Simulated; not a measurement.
# HoIn3, PBE with spin-orbit coupling: a self-consistent calculation at fixed positions

Program: an electronic-structure code (development build), plane waves with its own PAW datasets. The cell is a known structure type with other elements put in, then strained and with its atoms displaced. It was generated, and needn't be a real material.

## Input

Lengths are in Å, energies in eV and positions fractional. Keys for the starting density, mixing and convergence are left out.

```yaml
crystal:
  lattice:
    - [4.787907, -0.019458, 0.008229]
    - [-0.019458, 4.465514, -0.041645]
    - [0.008229, -0.041645, 4.609336]
  atoms:
    - { symbol: Ho, position: [0.013276, 0.998695, 0.982771], spin: 4, spin_axis: [0.99999, -0.00406, 0.00172] }
    - { symbol: In, position: [0.000381, 0.501663, 0.48324] }
    - { symbol: In, position: [0.492953, 0.967488, 0.571378] }
    - { symbol: In, position: [0.532442, 0.504102, 0.978069] }
kpoints:
  mp_grid: { grid: [4, 4, 4], shift: [0.0, 0.0, 0.0] }
magnetization:
  noncollinear: true
  spin_orbit: true
scf:
  occupations: { method: fermi_dirac }
hamiltonian:
  pseudopotentials: { kind: paw_fr }
  xc: pbe
basis:
  ecutwfc: 420
```

## Result

- Free energy: -28133.0088 eV per cell, -7033.2522 eV per atom (its zero depends on the PAW datasets)
- Energy extrapolated to zero smearing: -28132.9535 eV per cell
- Valence electrons: 60
- k-points at the start of the run: 64
- Spin: spinor wavefunctions
- Total spin moment of the cell: about (3.0, 1.4, 0.0) μB

Electrons near each atom are the smooth valence density's integral over a sphere (radii in Å: Ho 1.40, In 1.40). The spheres may overlap, only waves up to 11 Å⁻¹ are summed, and the values aren't ionic charges. The spin moments are the program's own, under a smooth weight round each atom that overlaps its neighbours', so an atom can show some of a neighbour's spin and they needn't add up to the total.

| Atom | Electrons | Spin moment (x, y, z), μB |
|---|---|---|
| Ho 1 | 18.91 | 2.89, 1.40, 0.00 |
| In 2 | 11.50 | 0.00, 0.00, 0.00 |
| In 3 | 11.54 | 0.00, 0.00, 0.00 |
| In 4 | 11.52 | 0.00, 0.00, 0.00 |

Long-wave Fourier components of the smooth valence density, as its integral over the cell times exp(-iG·r), in electrons:

| h k l | d, Å | Re | Im |
|---|---|---|---|
| 1 0 0 | 4.788 | 7.11 | 0.16 |
| 0 0 1 | 4.609 | 7.73 | 6.51 |
| 0 1 0 | 4.465 | 6.61 | 2.49 |
| 1 0 1 | 3.326 | 5.53 | -3.15 |
| 1 0 -1 | 3.315 | 5.40 | 4.77 |
| 1 -1 0 | 3.279 | 6.02 | -1.52 |
| 1 1 0 | 3.252 | 6.07 | -4.79 |
| 0 1 -1 | 3.237 | 7.71 | -5.95 |
| 0 1 1 | 3.178 | 6.15 | 3.45 |
| 1 -1 1 | 2.692 | 31.6 | -3.18 |
| 1 1 -1 | 2.671 | 30.3 | -1.15 |
| 1 -1 -1 | 2.652 | 31.5 | -3.27 |
| 1 1 1 | 2.643 | 32.1 | -0.91 |
| 2 0 0 | 2.394 | 28.5 | -3.73 |

This state isn't known to be the ground state. An open f shell has many self-consistent states, and a run often ends in a higher one.
